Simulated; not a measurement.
# Pd2F4, r2SCAN: a self-consistent calculation at fixed positions

Program: an electronic-structure code (development build), plane waves with its own PAW datasets. The cell is a known structure type with other elements put in, at an estimated volume. It was generated, and needn't be a real material.

## Input

Lengths are in Å, energies in eV and positions fractional. Keys for the starting density, mixing and convergence are left out.

```yaml
crystal:
  lattice:
    - [5.11494029, 0.0, 0.0]
    - [0.0, 5.11494029, 0.0]
    - [0.0, 0.0, 3.36231457]
  atoms:
    - { symbol: Pd, position: [0.0, 0.0, 0.0], spin: 2.0 }
    - { symbol: Pd, position: [0.5, 0.5, 0.5], spin: 2.0 }
    - { symbol: F, position: [0.304, 0.304, 0.0] }
    - { symbol: F, position: [0.696, 0.696, 0.0] }
    - { symbol: F, position: [0.804, 0.196, 0.5] }
    - { symbol: F, position: [0.196, 0.804, 0.5] }
kpoints:
  mp_grid: { grid: [4, 4, 5], shift: [0.0, 0.0, 0.5] }
magnetization:
  spin_polarized: true
scf:
  occupations: { method: fermi_dirac }
hamiltonian:
  pseudopotentials: { kind: paw }
  xc: r2scan
basis:
  ecutwfc: 500
```

## Result

- Free energy: -17207.3359 eV per cell, -2867.8893 eV per atom (its zero depends on the PAW datasets)
- Energy extrapolated to zero smearing: -17207.3357 eV per cell
- Valence electrons: 64
- k-points at the start of the run: 42 (the crystal's symmetry wasn't imposed)
- Spin: collinear
- Total spin moment of the cell: about 0.0 μB

Electrons near each atom are the smooth valence density's integral over a sphere (radii in Å: Pd 1.40, F 0.96). The spheres may overlap, only waves up to 11 Å⁻¹ are summed, and the values aren't ionic charges. The spin moments are the program's own, from other spheres that don't overlap.

| Atom | Electrons | Spin moment, μB |
|---|---|---|
| Pd 1 | 16.82 | -1.36 |
| Pd 2 | 16.82 | 1.36 |
| F 3 | 6.70 | 0.07 |
| F 4 | 6.70 | 0.07 |
| F 5 | 6.70 | -0.07 |
| F 6 | 6.70 | -0.07 |

Long-wave Fourier components of the smooth valence density, as its integral over the cell times exp(-iG·r), in electrons:

| h k l | d, Å | Re | Im |
|---|---|---|---|
| 1 1 0 | 3.617 | 28.5 | 0.00 |
| 1 -1 0 | 3.617 | 28.5 | 0.00 |
| 0 1 1 | 2.810 | 14.8 | 0.00 |
| 0 1 -1 | 2.810 | 14.8 | 0.00 |
| 1 0 1 | 2.810 | 14.8 | 0.00 |
| 1 0 -1 | 2.810 | 14.8 | 0.00 |
| 0 2 0 | 2.558 | 4.70 | 0.00 |
| 2 0 0 | 2.558 | 4.70 | 0.00 |
| 1 1 1 | 2.463 | -17.1 | 0.00 |
| 1 1 -1 | 2.463 | -17.1 | 0.00 |
| 1 -1 1 | 2.463 | 17.1 | 0.00 |
| 1 -1 -1 | 2.463 | 17.1 | 0.00 |
| 1 2 0 | 2.288 | 10.8 | 0.00 |
| 1 -2 0 | 2.288 | -10.8 | 0.00 |

This state isn't known to be the ground state.
